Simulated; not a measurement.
# ErO2Rb, PBE with spin-orbit coupling: a self-consistent calculation at fixed positions

Program: an electronic-structure code (development build), plane waves with its own PAW datasets. The cell is a known structure type with other elements put in, at an estimated volume. It was generated, and needn't be a real material.

## Input

Lengths are in Å, energies in eV and positions fractional. Keys for the starting density, mixing and convergence are left out.

```yaml
crystal:
  lattice:
    - [3.446735, 0.0, 0.0]
    - [-1.723367, 2.984962, 0.0]
    - [0.0, -1.989971, 6.441878]
  atoms:
    - { symbol: Er, position: [0.5, 0.0, 0.5], spin: 3, spin_axis: [0.75995, 0.33857, 0.55484] }
    - { symbol: O, position: [0.223, 0.446, 0.669] }
    - { symbol: O, position: [0.777, 0.554, 0.331] }
    - { symbol: Rb, position: [0.0, 0.0, 0.0] }
kpoints:
  mp_grid: { grid: [6, 6, 3], shift: [0.0, 0.5, 0.5] }
magnetization:
  noncollinear: true
  spin_orbit: true
scf:
  occupations: { method: fermi_dirac }
hamiltonian:
  pseudopotentials: { kind: paw_fr }
  xc: pbe
basis:
  ecutwfc: 420
```

## Result

- Free energy: -16509.2447 eV per cell, -4127.3112 eV per atom (its zero depends on the PAW datasets)
- Energy extrapolated to zero smearing: -16509.2358 eV per cell
- Valence electrons: 43
- k-points at the start of the run: 54
- Spin: spinor wavefunctions
- Total spin moment of the cell: about (1.4, 0.9, 2.1) μB

Electrons near each atom are the smooth valence density's integral over a sphere (radii in Å: Er 1.40, O 0.95, Rb 1.40). The spheres may overlap, only waves up to 11 Å⁻¹ are summed, and the values aren't ionic charges. The spin moments are the program's own, under a smooth weight round each atom that overlaps its neighbours', so an atom can show some of a neighbour's spin and they needn't add up to the total.

| Atom | Electrons | Spin moment (x, y, z), μB |
|---|---|---|
| Er 1 | 20.11 | 1.29, 0.87, 1.97 |
| O 2 | 5.69 | 0.05, 0.03, 0.08 |
| O 3 | 5.69 | 0.05, 0.03, 0.08 |
| Rb 4 | 7.52 | 0.00, 0.00, 0.00 |

Long-wave Fourier components of the smooth valence density, as its integral over the cell times exp(-iG·r), in electrons:

| h k l | d, Å | Re | Im |
|---|---|---|---|
| 0 0 1 | 6.442 | -17.9 | 0.00 |
| 0 0 2 | 3.221 | 14.5 | 0.00 |
| 0 1 -1 | 2.950 | -8.63 | 0.00 |
| 1 0 0 | 2.950 | -8.62 | 0.00 |
| 1 -1 0 | 2.950 | -8.62 | 0.00 |
| 0 1 0 | 2.852 | 9.49 | 0.00 |
| 1 0 -1 | 2.852 | 9.48 | 0.00 |
| 1 -1 1 | 2.852 | 9.49 | 0.00 |
| 1 0 1 | 2.539 | 22.4 | 0.00 |
| 0 1 -2 | 2.539 | 22.4 | 0.00 |
| 1 -1 -1 | 2.539 | 22.4 | 0.00 |
| 0 1 1 | 2.362 | -3.68 | 0.00 |
| 1 0 -2 | 2.362 | -3.68 | 0.00 |
| 1 -1 2 | 2.362 | -3.68 | 0.00 |

A later search on this cell and these settings reached a state 2.4 meV per atom lower, so the state above isn't the ground state. An open f shell has many self-consistent states, and a run often ends in a higher one.
